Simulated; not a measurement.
# Ga2N2, r2SCAN: a self-consistent calculation at fixed positions

Program: an electronic-structure code (development build), plane waves with its own PAW datasets. The cell matches entry 1535443 of the Crystallography Open Database, at 0.977 times its volume per atom.

## Input

Lengths are in Å, energies in eV and positions fractional. Keys for the starting density, mixing and convergence are left out.

```yaml
crystal:
  lattice:
    - [3.121551, 0.0, 0.0]
    - [-1.560776, 2.703347, 0.0]
    - [0.0, 0.0, 5.085172]
  atoms:
    - { symbol: Ga, position: [0.6667, 0.3333, 0.0] }
    - { symbol: Ga, position: [0.3334, 0.6667, 0.5] }
    - { symbol: "N", position: [0.6667, 0.3333, 0.377] }
    - { symbol: "N", position: [0.3334, 0.6667, 0.877] }
kpoints:
  mp_grid: { grid: [7, 7, 4], shift: [0.0, 0.0, 0.0] }
magnetization:
  spin_polarized: false
scf:
  occupations: { method: tetrahedron }
  lower_state_search: "off"
hamiltonian:
  pseudopotentials: { kind: paw }
  xc: r2scan
basis:
  ecutwfc: 500
```

## Result

- Free energy: -8352.6745 eV per cell, -2088.1686 eV per atom (its zero depends on the PAW datasets)
- Valence electrons: 36
- k-points at the start of the run: 48
- Spin: not polarised

Electrons near each atom are the smooth valence density's integral over a sphere (radii in Å: Ga 1.40, N 1.02). The spheres may overlap, only waves up to 11 Å⁻¹ are summed, and the values aren't ionic charges.

| Atom | Electrons |
|---|---|
| Ga 1 | 13.30 |
| Ga 2 | 13.30 |
| N 3 | 5.13 |
| N 4 | 5.13 |

Long-wave Fourier components of the smooth valence density, as its integral over the cell times exp(-iG·r), in electrons:

| h k l | d, Å | Re | Im |
|---|---|---|---|
| 0 1 0 | 2.703 | -11.8 | 0.00 |
| 1 0 0 | 2.703 | -11.8 | 0.00 |
| 1 -1 0 | 2.703 | -11.8 | 0.00 |
| 0 0 2 | 2.543 | 16.6 | 6.10 |
| 0 1 1 | 2.387 | -3.40 | -10.3 |
| 0 1 -1 | 2.387 | 3.40 | -10.3 |
| 1 0 1 | 2.387 | 3.40 | 10.3 |
| 1 0 -1 | 2.387 | -3.39 | 10.3 |
| 1 -1 1 | 2.387 | -3.40 | -10.3 |
| 1 -1 -1 | 2.387 | 3.39 | -10.3 |
| 0 1 2 | 1.852 | -6.65 | -1.77 |
| 0 1 -2 | 1.852 | -6.65 | 1.77 |
| 1 0 2 | 1.852 | -6.66 | -1.77 |
| 1 0 -2 | 1.852 | -6.66 | 1.77 |

This state isn't known to be the ground state.
